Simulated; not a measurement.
# Fe2Nb2O8, PBE +U: a self-consistent calculation at fixed positions

Program: an electronic-structure code (development build), plane waves with its own PAW datasets. The cell matches entry 2002235 of the Crystallography Open Database, at 1.036 times its volume per atom.

## Input

Lengths are in Å, energies in eV and positions fractional. Keys for the starting density, mixing and convergence are left out.

```yaml
crystal:
  lattice:
    - [5.05112676, 0.0, 0.0]
    - [0.0, 5.67341101, 0.0]
    - [-0.00491756, 0.0, 4.69192203]
  atoms:
    - { symbol: Fe, position: [0.25, 0.6687, 0.5] }
    - { symbol: Fe, position: [0.75, 0.3313, 0.5] }
    - { symbol: Nb, position: [0.25, 0.1824, 0.0] }
    - { symbol: Nb, position: [0.75, 0.8176, 0.0] }
    - { symbol: O, position: [0.919, 0.116, 0.767] }
    - { symbol: O, position: [0.581, 0.116, 0.233] }
    - { symbol: O, position: [0.081, 0.884, 0.233] }
    - { symbol: O, position: [0.419, 0.884, 0.767] }
    - { symbol: O, position: [0.418, 0.384, 0.738] }
    - { symbol: O, position: [0.082, 0.384, 0.262] }
    - { symbol: O, position: [0.582, 0.616, 0.262] }
    - { symbol: O, position: [0.918, 0.616, 0.738] }
kpoints:
  mp_grid: { grid: [4, 3, 4], shift: [0.0, 0.0, 0.0] }
magnetization:
  spin_polarized: true
scf:
  occupations: { method: gaussian, width: 0.0333 }
hamiltonian:
  pseudopotentials: { kind: paw }
  xc: pbe
  hubbard:
    projectors: all-electron-ortho-atomic
    sites:
      - { species: Fe, l: d, u: 1.85, j: 0.51 }
      - { species: Nb, l: d, u: 1.4, j: 0.51 }
basis:
  ecutwfc: 420
```

## Result

- Free energy: -22606.7126 eV per cell, -1883.8927 eV per atom (its zero depends on the PAW datasets)
- Energy extrapolated to zero smearing: -22606.7126 eV per cell
- Valence electrons: 106
- k-points at the start of the run: 26 (the crystal's symmetry wasn't imposed)
- Spin: collinear
- Total spin moment of the cell: about 0.0 μB

Electrons near each atom are the smooth valence density's integral over a sphere (radii in Å: Fe 1.40, Nb 1.40, O 0.95). The spheres may overlap, only waves up to 11 Å⁻¹ are summed, and the values aren't ionic charges. The spin moments are the program's own, from other spheres that don't overlap.

| Atom | Electrons | Spin moment, μB |
|---|---|---|
| Fe 1 | 15.66 | 3.75 |
| Fe 2 | 15.66 | -3.75 |
| Nb 3 | 11.91 | -0.01 |
| Nb 4 | 11.91 | 0.01 |
| O 5 | 5.73 | -0.12 |
| O 6 | 5.73 | -0.12 |
| O 7 | 5.73 | 0.12 |
| O 8 | 5.73 | 0.12 |
| O 9 | 5.75 | -0.03 |
| O 10 | 5.75 | -0.03 |
| O 11 | 5.75 | 0.03 |
| O 12 | 5.75 | 0.03 |

Long-wave Fourier components of the smooth valence density, as its integral over the cell times exp(-iG·r), in electrons:

| h k l | d, Å | Re | Im |
|---|---|---|---|
| 0 1 0 | 5.673 | -5.23 | 0.00 |
| 0 0 1 | 4.692 | -7.35 | 0.00 |
| 1 1 0 | 3.773 | 6.80 | 0.00 |
| 1 -1 0 | 3.773 | -6.80 | 0.00 |
| 0 1 1 | 3.616 | 21.0 | 0.00 |
| 0 1 -1 | 3.616 | 21.0 | 0.00 |
| 1 1 -1 | 2.941 | -29.9 | 0.00 |
| 1 -1 -1 | 2.941 | 29.9 | 0.00 |
| 1 1 1 | 2.939 | -29.9 | 0.00 |
| 1 -1 1 | 2.939 | 29.9 | 0.00 |
| 0 2 0 | 2.837 | -15.7 | 0.00 |
| 2 0 0 | 2.526 | -14.5 | 0.00 |
| 1 2 0 | 2.473 | -9.77 | 0.00 |
| 1 -2 0 | 2.473 | 9.77 | 0.00 |

This state isn't known to be the ground state.
